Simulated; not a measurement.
# Zn2Si2O8Co4, PBE: a self-consistent calculation at fixed positions

Program: an electronic-structure code (development build), plane waves with its own PAW datasets. The cell is a known structure type with other elements put in, then strained and with its atoms displaced. It was generated, and needn't be a real material.

## Input

Lengths are in Å, energies in eV and positions fractional. Keys for the starting density, mixing and convergence are left out.

```yaml
crystal:
  lattice:
    - [6.573593, 0.03369, -0.201369]
    - [0.026556, 5.095261, 0.054134]
    - [-0.117453, 0.053576, 5.034708]
  atoms:
    - { symbol: Zn, position: [0.993984, 0.176593, 0.970306] }
    - { symbol: Zn, position: [0.500758, 0.810105, 0.492401] }
    - { symbol: Si, position: [0.265758, 0.699079, 0.006068] }
    - { symbol: Si, position: [0.751485, 0.34255, 0.507221] }
    - { symbol: O, position: [0.710649, 0.596654, 0.428204] }
    - { symbol: O, position: [0.212262, 0.392169, 0.94219] }
    - { symbol: Co, position: [0.508277, 0.198211, 0.999138] }
    - { symbol: Co, position: [0.010138, 0.784252, 0.491275] }
    - { symbol: O, position: [0.315415, 0.699264, 0.333915] }
    - { symbol: O, position: [0.796, 0.325298, 0.807685] }
    - { symbol: Co, position: [0.761066, 0.686634, 0.002297] }
    - { symbol: Co, position: [0.236598, 0.337713, 0.498008] }
    - { symbol: O, position: [0.977482, 0.213476, 0.333637] }
    - { symbol: O, position: [0.44788, 0.796256, 0.861896] }
    - { symbol: O, position: [0.56985, 0.125613, 0.480017] }
    - { symbol: O, position: [0.043895, 0.846595, 0.920842] }
kpoints:
  mp_grid: { grid: [3, 4, 4], shift: [0.0, 0.5, 0.0] }
magnetization:
  spin_polarized: false
scf:
  occupations: { method: fermi_dirac }
  lower_state_search: "off"
hamiltonian:
  pseudopotentials: { kind: paw }
  xc: pbe
basis:
  ecutwfc: 420
```

## Result

- Free energy: -32940.8379 eV per cell, -2058.8024 eV per atom (its zero depends on the PAW datasets)
- Energy extrapolated to zero smearing: -32940.3727 eV per cell
- Valence electrons: 148
- k-points at the start of the run: 24
- Spin: not polarised

Electrons near each atom are the smooth valence density's integral over a sphere (radii in Å: Zn 1.40, Si 1.40, O 0.95, Co 1.39). The spheres may overlap, only waves up to 11 Å⁻¹ are summed, and the values aren't ionic charges.

| Atom | Electrons |
|---|---|
| Zn 1 | 13.62 |
| Zn 2 | 14.36 |
| Si 3 | 7.53 |
| Si 4 | 8.51 |
| O 5 | 6.13 |
| O 6 | 5.86 |
| Co 7 | 16.18 |
| Co 8 | 16.24 |
| O 9 | 6.07 |
| O 10 | 6.06 |
| Co 11 | 16.35 |
| Co 12 | 16.44 |
| O 13 | 5.72 |
| O 14 | 5.94 |
| O 15 | 5.92 |
| O 16 | 5.89 |

Long-wave Fourier components of the smooth valence density, as its integral over the cell times exp(-iG·r), in electrons:

| h k l | d, Å | Re | Im |
|---|---|---|---|
| 1 0 0 | 6.567 | 2.02 | 0.41 |
| 0 1 0 | 5.094 | -2.58 | 2.59 |
| 0 0 1 | 5.028 | -0.62 | 1.58 |
| 1 0 -1 | 4.101 | -0.53 | 16.4 |
| 1 1 0 | 4.047 | -14.6 | 3.69 |
| 1 -1 0 | 4.003 | 9.69 | -1.31 |
| 1 0 1 | 3.892 | -4.74 | 17.1 |
| 0 1 1 | 3.618 | 6.98 | -11.6 |
| 0 1 -1 | 3.540 | 0.45 | -14.1 |
| 2 0 0 | 3.283 | 15.1 | -2.90 |
| 1 -1 -1 | 3.211 | 1.63 | -6.30 |
| 1 1 -1 | 3.178 | 0.20 | -5.66 |
| 1 1 1 | 3.128 | 1.01 | -5.26 |
| 1 -1 1 | 3.058 | 5.42 | -12.0 |

This state isn't known to be the ground state.
